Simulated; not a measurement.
# Lu3SiGa2Sr3, a composed functional: a self-consistent calculation at fixed positions

Program: an electronic-structure code (development build), plane waves with its own PAW datasets. The cell is a known structure type with other elements put in, then strained and with its atoms displaced. It was generated, and needn't be a real material.

## Input

Lengths are in Å, energies in eV and positions fractional. Keys for the starting density, mixing and convergence are left out.

```yaml
crystal:
  lattice:
    - [3.887115, 6.747125, -0.163457]
    - [-3.833875, 6.716387, -0.154403]
    - [-0.005526, -0.111994, 4.588892]
  atoms:
    - { symbol: Lu, position: [0.594827, 0.401788, 0.472926] }
    - { symbol: Lu, position: [0.37375, 0.028482, 0.477672] }
    - { symbol: Lu, position: [0.978912, 0.560289, 0.492275] }
    - { symbol: Si, position: [0.978362, 0.038283, 0.552163] }
    - { symbol: Ga, position: [0.323885, 0.356736, 0.953101] }
    - { symbol: Ga, position: [0.705915, 0.6144, 0.029266] }
    - { symbol: Sr, position: [0.213504, 0.754639, 0.049894] }
    - { symbol: Sr, position: [0.730565, 0.00918, 0.95087] }
    - { symbol: Sr, position: [0.034059, 0.241698, 0.974768] }
kpoints:
  mp_grid: { grid: [3, 3, 4], shift: [0.0, 0.5, 0.5] }
magnetization:
  spin_polarized: false
scf:
  occupations: { method: fermi_dirac }
  lower_state_search: "off"
hamiltonian:
  pseudopotentials: { kind: paw }
  xc:
    exchange: { pbe: { weight: 1.0, kappa: 0.561, mu: 0.2319 } }
    correlation: lda
basis:
  ecutwfc: 420
```

## Result

- Free energy: -63513.6729 eV per cell, -7057.0748 eV per atom (its zero depends on the PAW datasets)
- Energy extrapolated to zero smearing: -63513.5494 eV per cell
- Valence electrons: 135
- k-points at the start of the run: 18
- Spin: not polarised

Electrons near each atom are the smooth valence density's integral over a sphere (radii in Å: Lu 1.40, Si 1.40, Ga 1.40, Sr 1.40). The spheres may overlap, only waves up to 11 Å⁻¹ are summed, and the values aren't ionic charges.

| Atom | Electrons |
|---|---|
| Lu 1 | 22.81 |
| Lu 2 | 22.82 |
| Lu 3 | 22.85 |
| Si 4 | 3.47 |
| Ga 5 | 12.18 |
| Ga 6 | 12.12 |
| Sr 7 | 8.21 |
| Sr 8 | 8.22 |
| Sr 9 | 8.42 |

Long-wave Fourier components of the smooth valence density, as its integral over the cell times exp(-iG·r), in electrons:

| h k l | d, Å | Re | Im |
|---|---|---|---|
| 1 1 0 | 6.726 | -18.7 | -5.72 |
| 1 0 0 | 6.719 | -8.69 | -0.77 |
| 0 1 0 | 6.674 | -21.8 | -11.6 |
| 0 0 1 | 4.585 | -22.8 | -4.32 |
| 2 1 0 | 3.891 | -15.4 | 17.9 |
| 1 1 -1 | 3.876 | 15.4 | 8.94 |
| 1 2 0 | 3.864 | -2.86 | -17.6 |
| 1 -1 0 | 3.860 | -5.51 | -36.4 |
| 1 0 -1 | 3.833 | 6.14 | -3.91 |
| 0 1 -1 | 3.818 | 0.49 | 3.27 |
| 1 0 1 | 3.743 | 8.31 | 3.64 |
| 0 1 1 | 3.741 | 9.66 | 8.95 |
| 1 1 1 | 3.707 | 2.98 | 4.84 |
| 2 2 0 | 3.363 | 24.2 | 12.2 |

This state isn't known to be the ground state.
